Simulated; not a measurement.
# PU, a composed functional: a self-consistent calculation at fixed positions

Program: an electronic-structure code (development build), plane waves with its own PAW datasets. The cell is a known structure type with other elements put in, at an estimated volume. It was generated, and needn't be a real material.

## Input

Lengths are in Å, energies in eV and positions fractional. Keys for the starting density, mixing and convergence are left out.

```yaml
crystal:
  lattice:
    - [0.0, 2.818236, 2.818236]
    - [2.818236, 0.0, 2.818236]
    - [2.818236, 2.818236, 0.0]
  atoms:
    - { symbol: P, position: [0.5, 0.5, 0.5] }
    - { symbol: U, position: [0.0, 0.0, 0.0] }
kpoints:
  mp_grid: { grid: [6, 6, 6], shift: [0.0, 0.0, 0.0] }
magnetization:
  spin_polarized: false
scf:
  occupations: { method: fermi_dirac }
  lower_state_search: "off"
hamiltonian:
  pseudopotentials: { kind: paw }
  xc:
    exchange: { pbe: { weight: 1.0, kappa: 0.722, mu: 0.1699 } }
    correlation: pbesol
basis:
  ecutwfc: 420
```

## Result

- Free energy: -14753.5839 eV per cell, -7376.7919 eV per atom (its zero depends on the PAW datasets)
- Energy extrapolated to zero smearing: -14753.4591 eV per cell
- Valence electrons: 19
- k-points at the start of the run: 16
- Spin: not polarised

Electrons near each atom are the smooth valence density's integral over a sphere (radii in Å: P 1.39, U 1.40). The spheres may overlap, only waves up to 11 Å⁻¹ are summed, and the values aren't ionic charges.

| Atom | Electrons |
|---|---|
| P 1 | 4.79 |
| U 2 | 10.85 |

Long-wave Fourier components of the smooth valence density, as the integral over the cell of the density times exp(-iG·r), in electrons:

| h k l | d, Å | Re | Im |
|---|---|---|---|
| 0 0 1 | 3.254 | 4.00 | 0.00 |
| 0 1 0 | 3.254 | 4.00 | 0.00 |
| 1 0 0 | 3.254 | 4.00 | 0.00 |
| 1 1 1 | 3.254 | 4.00 | 0.00 |
| 0 1 1 | 2.818 | 6.36 | 0.00 |
| 1 0 1 | 2.818 | 6.36 | 0.00 |
| 1 1 0 | 2.818 | 6.36 | 0.00 |
| 0 1 -1 | 1.993 | 2.30 | 0.00 |
| 1 0 -1 | 1.993 | 2.30 | 0.00 |
| 1 1 2 | 1.993 | 2.30 | 0.00 |
| 1 2 1 | 1.993 | 2.30 | 0.00 |
| 1 -1 0 | 1.993 | 2.30 | 0.00 |
| 2 1 1 | 1.993 | 2.30 | 0.00 |
| 0 1 2 | 1.700 | 1.03 | 0.00 |

This state isn't known to be the ground state.
